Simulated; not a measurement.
# LaHfPd, PBE: a self-consistent calculation at fixed positions

Program: an electronic-structure code (development build), plane waves with its own PAW datasets. The cell is a known structure type with other elements put in, then strained and with its atoms displaced. It was generated, and needn't be a real material.

## Input

Lengths are in Å, energies in eV and positions fractional. Keys for the starting density, mixing and convergence are left out.

```yaml
crystal:
  lattice:
    - [-0.139788, 3.559796, 3.529487]
    - [3.229176, 0.119253, 3.270446]
    - [3.230307, 3.301887, 0.118122]
  atoms:
    - { symbol: La, position: [0.508423, 0.506773, 0.482936] }
    - { symbol: Hf, position: [0.010172, 0.994536, 0.989357] }
    - { symbol: Pd, position: [0.233696, 0.232195, 0.284491] }
kpoints:
  mp_grid: { grid: [5, 5, 5], shift: [0.0, 0.0, 0.0] }
magnetization:
  spin_polarized: false
scf:
  occupations: { method: fermi_dirac }
  lower_state_search: "off"
hamiltonian:
  pseudopotentials: { kind: paw }
  xc: pbe
basis:
  ecutwfc: 420
```

## Result

- Free energy: -28944.1958 eV per cell, -9648.0653 eV per atom (its zero depends on the PAW datasets)
- Energy extrapolated to zero smearing: -28944.1257 eV per cell
- Valence electrons: 55
- k-points at the start of the run: 63
- Spin: not polarised

Electrons near each atom are the smooth valence density's integral over a sphere (radii in Å: La 1.40, Hf 1.40, Pd 1.40). The spheres may overlap, only waves up to 11 Å⁻¹ are summed, and the values aren't ionic charges.

| Atom | Electrons |
|---|---|
| La 1 | 8.43 |
| Hf 2 | 23.92 |
| Pd 3 | 17.57 |

Long-wave Fourier components of the smooth valence density, as its integral over the cell times exp(-iG·r), in electrons:

| h k l | d, Å | Re | Im |
|---|---|---|---|
| 1 0 0 | 4.103 | 15.7 | -15.1 |
| 1 1 1 | 3.880 | 14.2 | 14.4 |
| 0 0 1 | 3.706 | 11.1 | -12.3 |
| 0 1 0 | 3.703 | 15.5 | -12.4 |
| 1 0 1 | 3.353 | 10.7 | 1.77 |
| 1 1 0 | 3.323 | 10.8 | -3.68 |
| 0 1 1 | 3.296 | 10.5 | 3.48 |
| 2 1 1 | 2.503 | 27.6 | 0.45 |
| 1 -1 0 | 2.397 | 26.3 | -1.56 |
| 1 0 -1 | 2.387 | 25.6 | 0.61 |
| 1 1 2 | 2.307 | 25.0 | -0.20 |
| 1 2 1 | 2.296 | 25.0 | 1.91 |
| 0 1 -1 | 2.240 | 23.9 | 2.02 |
| 2 0 1 | 2.113 | 11.3 | 7.06 |

This state isn't known to be the ground state.
